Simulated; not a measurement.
# K2YO6Re, PBE: a self-consistent calculation at fixed positions

Program: an electronic-structure code (development build), plane waves with its own PAW datasets. The cell is a known structure type with other elements put in, at an estimated volume. It was generated, and needn't be a real material.

## Input

Lengths are in Å, energies in eV and positions fractional. Keys for the starting density, mixing and convergence are left out.

```yaml
crystal:
  lattice:
    - [0.0, 4.134639, 4.134639]
    - [4.134639, 0.0, 4.134639]
    - [4.134639, 4.134639, 0.0]
  atoms:
    - { symbol: K, position: [0.25, 0.25, 0.25] }
    - { symbol: K, position: [0.75, 0.75, 0.75] }
    - { symbol: "Y", position: [0.5, 0.5, 0.5] }
    - { symbol: O, position: [0.75, 0.25, 0.25] }
    - { symbol: O, position: [0.25, 0.75, 0.25] }
    - { symbol: O, position: [0.25, 0.75, 0.75] }
    - { symbol: O, position: [0.75, 0.25, 0.75] }
    - { symbol: O, position: [0.25, 0.25, 0.75] }
    - { symbol: O, position: [0.75, 0.75, 0.25] }
    - { symbol: Re, position: [0.0, 0.0, 0.0] }
kpoints:
  mp_grid: { grid: [4, 4, 4], shift: [0.0, 0.0, 0.0] }
magnetization:
  spin_polarized: false
scf:
  occupations: { method: methfessel_paxton, width: 0.1928 }
  lower_state_search: "off"
hamiltonian:
  pseudopotentials: { kind: paw }
  xc: pbe
basis:
  ecutwfc: 420
```

## Result

- Free energy: -21201.0215 eV per cell, -2120.1022 eV per atom (its zero depends on the PAW datasets)
- Energy extrapolated to zero smearing: -21201.0226 eV per cell
- Valence electrons: 80
- k-points at the start of the run: 8
- Spin: not polarised

Electrons near each atom are the smooth valence density's integral over a sphere (radii in Å: K 1.40, Y 1.40, O 0.95, Re 1.40). The spheres may overlap, only waves up to 11 Å⁻¹ are summed, and the values aren't ionic charges.

| Atom | Electrons |
|---|---|
| K 1 | 7.87 |
| K 2 | 7.87 |
| Y 3 | 9.77 |
| O 4 | 5.64 |
| O 5 | 5.64 |
| O 6 | 5.64 |
| O 7 | 5.64 |
| O 8 | 5.64 |
| O 9 | 5.64 |
| Re 10 | 13.48 |

Long-wave Fourier components of the smooth valence density, as its integral over the cell times exp(-iG·r), in electrons:

| h k l | d, Å | Re | Im |
|---|---|---|---|
| 0 0 1 | 4.774 | 3.34 | 0.00 |
| 0 1 0 | 4.774 | 3.34 | 0.00 |
| 1 0 0 | 4.774 | 3.34 | 0.00 |
| 1 1 1 | 4.774 | 3.34 | 0.00 |
| 0 1 1 | 4.135 | 15.1 | 0.00 |
| 1 0 1 | 4.135 | 15.1 | 0.00 |
| 1 1 0 | 4.135 | 15.1 | 0.00 |
| 0 1 -1 | 2.924 | 13.9 | 0.00 |
| 1 0 -1 | 2.924 | 13.9 | 0.00 |
| 1 1 2 | 2.924 | 13.9 | 0.00 |
| 1 2 1 | 2.924 | 13.9 | 0.00 |
| 1 -1 0 | 2.924 | 13.9 | 0.00 |
| 2 1 1 | 2.924 | 13.9 | 0.00 |
| 1 1 -1 | 2.493 | 2.11 | 0.00 |

This state isn't known to be the ground state.
